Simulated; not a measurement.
# Pd6Be2, PBE: a self-consistent calculation at fixed positions

Program: an electronic-structure code (development build), plane waves with its own PAW datasets. The cell is a known structure type with other elements put in, then strained and with its atoms displaced. It was generated, and needn't be a real material.

## Input

Lengths are in Å, energies in eV and positions fractional. Keys for the starting density, mixing and convergence are left out.

```yaml
crystal:
  lattice:
    - [0.088183, 3.865284, 0.055774]
    - [3.939188, 0.088183, 0.138161]
    - [1.740118, 1.866299, -7.376659]
  atoms:
    - { symbol: Pd, position: [0.762168, 0.212787, 0.518497] }
    - { symbol: Pd, position: [0.261659, 0.706175, 0.490245] }
    - { symbol: Pd, position: [0.489031, 0.037239, 0.980005] }
    - { symbol: Pd, position: [0.011305, 0.497015, 0.013991] }
    - { symbol: Pd, position: [0.386299, 0.338333, 0.259412] }
    - { symbol: Pd, position: [0.634203, 0.619594, 0.762511] }
    - { symbol: Be, position: [0.1235, 0.122232, 0.779208] }
    - { symbol: Be, position: [0.881604, 0.906208, 0.272276] }
kpoints:
  mp_grid: { grid: [5, 5, 3], shift: [0.0, 0.0, 0.5] }
magnetization:
  spin_polarized: false
scf:
  occupations: { method: fermi_dirac }
  lower_state_search: "off"
hamiltonian:
  pseudopotentials: { kind: paw }
  xc: pbe
basis:
  ecutwfc: 420
```

## Result

- Free energy: -42023.4788 eV per cell, -5252.9348 eV per atom (its zero depends on the PAW datasets)
- Energy extrapolated to zero smearing: -42023.3735 eV per cell
- Valence electrons: 112
- k-points at the start of the run: 38
- Spin: not polarised

Electrons near each atom are the smooth valence density's integral over a sphere (radii in Å: Pd 1.40, Be 1.31). The spheres may overlap, only waves up to 11 Å⁻¹ are summed, and the values aren't ionic charges.

| Atom | Electrons |
|---|---|
| Pd 1 | 17.37 |
| Pd 2 | 17.38 |
| Pd 3 | 17.48 |
| Pd 4 | 17.40 |
| Pd 5 | 17.42 |
| Pd 6 | 17.42 |
| Be 7 | 1.72 |
| Be 8 | 1.66 |

Long-wave Fourier components of the smooth valence density, as its integral over the cell times exp(-iG·r), in electrons:

| h k l | d, Å | Re | Im |
|---|---|---|---|
| 0 0 1 | 7.457 | 0.34 | 1.51 |
| 0 1 0 | 3.867 | -16.8 | -6.02 |
| 1 0 0 | 3.763 | -17.9 | -0.69 |
| 0 1 1 | 3.735 | -17.1 | -1.49 |
| 0 0 2 | 3.729 | 24.5 | 3.84 |
| 1 0 1 | 3.714 | -20.0 | -2.17 |
| 0 1 -1 | 3.194 | 15.3 | -2.38 |
| 1 0 -1 | 3.090 | 17.9 | 0.71 |
| 1 0 2 | 3.011 | 19.7 | -10.1 |
| 0 1 2 | 2.982 | 9.35 | 1.40 |
| 1 1 1 | 2.816 | -20.9 | -1.66 |
| 1 1 0 | 2.698 | -2.02 | 5.92 |
| 1 -1 0 | 2.696 | -19.4 | 0.59 |
| 1 1 2 | 2.575 | 1.94 | 3.77 |

This state isn't known to be the ground state.
